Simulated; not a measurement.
# Pr2Mn2Si4, PBE: a self-consistent calculation at fixed positions

Program: an electronic-structure code (development build), plane waves with its own PAW datasets. The cell is a known structure type with other elements put in, then strained and with its atoms displaced. It was generated, and needn't be a real material.

## Input

Lengths are in Å, energies in eV and positions fractional. Keys for the starting density, mixing and convergence are left out.

```yaml
crystal:
  lattice:
    - [4.197551, 0.000915, -0.04895]
    - [2.096844, -8.412433, -0.048576]
    - [0.047572, -0.011104, -3.874313]
  atoms:
    - { symbol: Pr, position: [0.122043, 0.76873, 0.745278] }
    - { symbol: Pr, position: [0.913973, 0.209924, 0.231904] }
    - { symbol: Mn, position: [0.728373, 0.499977, 0.698043] }
    - { symbol: Mn, position: [0.289021, 0.489615, 0.247876] }
    - { symbol: Si, position: [0.427845, 0.118017, 0.689912] }
    - { symbol: Si, position: [0.58434, 0.890578, 0.215486] }
    - { symbol: Si, position: [0.322504, 0.386506, 0.766582] }
    - { symbol: Si, position: [0.695148, 0.619566, 0.26952] }
kpoints:
  mp_grid: { grid: [5, 2, 5], shift: [0.5, 0.5, 0.5] }
magnetization:
  spin_polarized: false
scf:
  occupations: { method: fermi_dirac }
  lower_state_search: "off"
hamiltonian:
  pseudopotentials: { kind: paw }
  xc: pbe
basis:
  ecutwfc: 420
```

## Result

- Free energy: -24211.2191 eV per cell, -3026.4024 eV per atom (its zero depends on the PAW datasets)
- Energy extrapolated to zero smearing: -24210.8397 eV per cell
- Valence electrons: 72
- k-points at the start of the run: 25
- Spin: not polarised

Electrons near each atom are the smooth valence density's integral over a sphere (radii in Å: Pr 1.40, Mn 1.40, Si 1.40). The spheres may overlap, only waves up to 11 Å⁻¹ are summed, and the values aren't ionic charges.

| Atom | Electrons |
|---|---|
| Pr 1 | 10.50 |
| Pr 2 | 10.50 |
| Mn 3 | 15.36 |
| Mn 4 | 15.31 |
| Si 5 | 3.44 |
| Si 6 | 3.40 |
| Si 7 | 4.40 |
| Si 8 | 4.46 |

Long-wave Fourier components of the smooth valence density, as its integral over the cell times exp(-iG·r), in electrons:

| h k l | d, Å | Re | Im |
|---|---|---|---|
| 0 1 0 | 8.413 | -24.2 | -0.69 |
| 0 2 0 | 4.206 | 10.5 | -0.51 |
| 1 0 0 | 4.072 | 2.74 | -0.96 |
| 1 1 0 | 4.071 | 10.4 | -0.28 |
| 0 0 1 | 3.873 | -3.41 | -0.67 |
| 0 1 1 | 3.526 | -6.41 | -1.06 |
| 0 1 -1 | 3.511 | 13.5 | -0.10 |
| 1 -1 0 | 3.361 | 0.94 | 0.54 |
| 1 2 0 | 3.359 | -8.70 | -0.26 |
| 0 2 1 | 2.858 | -5.88 | -0.45 |
| 1 1 1 | 2.841 | 10.5 | 3.05 |
| 0 2 -1 | 2.841 | -1.15 | 1.55 |
| 1 0 1 | 2.838 | -9.65 | -2.59 |
| 0 3 0 | 2.804 | -24.9 | -2.98 |

This state isn't known to be the ground state.
